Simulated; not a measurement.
# Rh2SbCu, r2SCAN: a self-consistent calculation at fixed positions

Program: an electronic-structure code (development build), plane waves with its own PAW datasets. The cell is a known structure type with other elements put in, then strained and with its atoms displaced. It was generated, and needn't be a real material.

## Input

Lengths are in Å, energies in eV and positions fractional. Keys for the starting density, mixing and convergence are left out.

```yaml
crystal:
  lattice:
    - [-0.00699, 3.156789, 3.089681]
    - [3.157997, -0.025061, 3.107752]
    - [3.161917, 3.17878, -0.028981]
  atoms:
    - { symbol: Rh, position: [0.31017, 0.220458, 0.220234] }
    - { symbol: Rh, position: [0.775992, 0.736677, 0.765883] }
    - { symbol: Sb, position: [0.465745, 0.564868, 0.474892] }
    - { symbol: Cu, position: [0.003331, 0.998775, 0.975818] }
kpoints:
  mp_grid: { grid: [5, 5, 5], shift: [0.5, 0.0, 0.5] }
magnetization:
  spin_polarized: false
scf:
  occupations: { method: fermi_dirac }
  lower_state_search: "off"
hamiltonian:
  pseudopotentials: { kind: paw }
  xc: r2scan
basis:
  ecutwfc: 500
```

## Result

- Free energy: -25961.3343 eV per cell, -6490.3336 eV per atom (its zero depends on the PAW datasets)
- Energy extrapolated to zero smearing: -25961.2951 eV per cell
- Valence electrons: 68
- k-points at the start of the run: 63
- Spin: not polarised

Electrons near each atom are the smooth valence density's integral over a sphere (radii in Å: Rh 1.40, Sb 1.40, Cu 1.40). The spheres may overlap, only waves up to 11 Å⁻¹ are summed, and the values aren't ionic charges.

| Atom | Electrons |
|---|---|
| Rh 1 | 16.39 |
| Rh 2 | 16.36 |
| Sb 3 | 13.37 |
| Cu 4 | 18.61 |

Long-wave Fourier components of the smooth valence density, as its integral over the cell times exp(-iG·r), in electrons:

| h k l | d, Å | Re | Im |
|---|---|---|---|
| 0 0 1 | 3.661 | 9.05 | 0.94 |
| 0 1 0 | 3.655 | 7.67 | 4.33 |
| 1 0 0 | 3.627 | 3.25 | -1.77 |
| 1 1 1 | 3.616 | 3.27 | 2.73 |
| 1 0 1 | 3.180 | 1.53 | 10.5 |
| 0 1 1 | 3.163 | 2.01 | -3.87 |
| 1 1 0 | 3.113 | 1.84 | 1.06 |
| 1 -1 0 | 2.244 | 32.1 | -2.63 |
| 1 1 2 | 2.242 | 33.8 | 3.63 |
| 0 1 -1 | 2.241 | 33.5 | -3.89 |
| 1 0 -1 | 2.223 | 33.1 | -6.41 |
| 1 2 1 | 2.215 | 33.4 | -0.34 |
| 2 1 1 | 2.208 | 33.0 | -2.86 |
| 1 0 2 | 1.921 | 3.68 | 0.66 |

This state isn't known to be the ground state.
